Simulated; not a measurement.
# SmBPd3, PBE: a self-consistent calculation at fixed positions

Program: an electronic-structure code (development build), plane waves with its own PAW datasets. The cell matches entry 1511297 of the Crystallography Open Database, at 1.027 times its volume per atom.

## Input

Lengths are in Å, energies in eV and positions fractional. Keys for the starting density, mixing and convergence are left out.

```yaml
crystal:
  lattice:
    - [4.19332, 0.0, 0.0]
    - [0.0, 4.19332, 0.0]
    - [0.0, 0.0, 4.19332]
  atoms:
    - { symbol: Sm, position: [0.0, 0.0, 0.0] }
    - { symbol: B, position: [0.5, 0.5, 0.5] }
    - { symbol: Pd, position: [0.0, 0.5, 0.5] }
    - { symbol: Pd, position: [0.5, 0.0, 0.5] }
    - { symbol: Pd, position: [0.5, 0.5, 0.0] }
kpoints:
  mp_grid: { grid: [4, 4, 4], shift: [0.5, 0.5, 0.5] }
magnetization:
  spin_polarized: false
scf:
  occupations: { method: fermi_dirac }
  lower_state_search: "off"
hamiltonian:
  pseudopotentials: { kind: paw }
  xc: pbe
basis:
  ecutwfc: 420
```

## Result

- Free energy: -29316.8102 eV per cell, -5863.3620 eV per atom (its zero depends on the PAW datasets)
- Energy extrapolated to zero smearing: -29316.3916 eV per cell
- Valence electrons: 73
- k-points at the start of the run: 4
- Spin: not polarised

Electrons near each atom are the smooth valence density's integral over a sphere (radii in Å: Sm 1.40, B 1.15, Pd 1.40). The spheres may overlap, only waves up to 11 Å⁻¹ are summed, and the values aren't ionic charges.

| Atom | Electrons |
|---|---|
| Sm 1 | 13.84 |
| B 2 | 3.34 |
| Pd 3 | 17.62 |
| Pd 4 | 17.62 |
| Pd 5 | 17.62 |

Long-wave Fourier components of the smooth valence density, as its integral over the cell times exp(-iG·r), in electrons:

| h k l | d, Å | Re | Im |
|---|---|---|---|
| 0 0 1 | 4.193 | -4.97 | 0.00 |
| 0 1 0 | 4.193 | -4.97 | 0.00 |
| 1 0 0 | 4.193 | -4.97 | 0.00 |
| 0 1 1 | 2.965 | -1.65 | 0.00 |
| 0 1 -1 | 2.965 | -1.65 | 0.00 |
| 1 0 1 | 2.965 | -1.65 | 0.00 |
| 1 0 -1 | 2.965 | -1.65 | 0.00 |
| 1 1 0 | 2.965 | -1.65 | 0.00 |
| 1 -1 0 | 2.965 | -1.65 | 0.00 |
| 1 1 1 | 2.421 | 34.3 | 0.00 |
| 1 1 -1 | 2.421 | 34.3 | 0.00 |
| 1 -1 1 | 2.421 | 34.3 | 0.00 |
| 1 -1 -1 | 2.421 | 34.3 | 0.00 |
| 0 0 2 | 2.097 | 29.8 | 0.00 |

This state isn't known to be the ground state.
